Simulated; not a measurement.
# Fe, r2SCAN: a self-consistent calculation at fixed positions

Program: an electronic-structure code (development build), plane waves with its own PAW datasets. The system is an isolated atom, molecule or cluster in a periodic box.

## Input

Lengths are in Å, energies in eV and positions fractional. Keys for the starting density, mixing and convergence are left out.

```yaml
crystal:
  lattice:
    - [10.90744, 0.0, 0.0]
    - [0.0, 11.622221, 0.0]
    - [0.0, 0.0, 9.892613]
  atoms:
    - { symbol: Fe, position: [0.842302, 0.182323, 0.3258] }
kpoints:
  mp_grid: { grid: [1, 1, 1], shift: [0.0, 0.0, 0.0] }
magnetization:
  spin_polarized: false
scf:
  occupations: { method: fermi_dirac }
  lower_state_search: "off"
hamiltonian:
  pseudopotentials: { kind: paw }
  xc: r2scan
basis:
  ecutwfc: 500
```

## Result

- Free energy: -4476.8949 eV per cell, -4476.8949 eV per atom (its zero depends on the PAW datasets)
- Energy extrapolated to zero smearing: -4476.5138 eV per cell
- Valence electrons: 16
- k-points at the start of the run: 1
- Spin: not polarised

Electrons near each atom are the smooth valence density's integral over a sphere (radii in Å: Fe 1.40). The spheres may overlap, only waves up to 11 Å⁻¹ are summed, and the values aren't ionic charges.

| Atom | Electrons |
|---|---|
| Fe 1 | 14.79 |

Long-wave Fourier components of the smooth valence density, as its integral over the cell times exp(-iG·r), in electrons:

| h k l | d, Å | Re | Im |
|---|---|---|---|
| 0 1 0 | 11.622 | 6.41 | -14.1 |
| 1 0 0 | 10.907 | 8.47 | 12.9 |
| 0 0 1 | 9.893 | -7.04 | -13.7 |
| 1 1 0 | 7.953 | 14.9 | -2.32 |
| 1 -1 0 | 7.953 | -8.06 | 12.7 |
| 0 1 1 | 7.533 | -14.9 | 0.76 |
| 0 1 -1 | 7.533 | 9.27 | 11.7 |
| 1 0 1 | 7.328 | 7.33 | -13.0 |
| 1 0 -1 | 7.328 | -14.8 | 1.54 |
| 1 1 1 | 6.199 | -8.56 | -11.7 |
| 1 1 -1 | 6.199 | -4.58 | 13.8 |
| 1 -1 1 | 6.199 | 14.5 | 1.29 |
| 1 -1 -1 | 6.199 | -7.32 | -12.5 |
| 0 2 0 | 5.811 | -9.45 | -10.8 |

A later search on this cell and these settings reached a state 613 meV per atom lower, so the state above isn't the ground state.
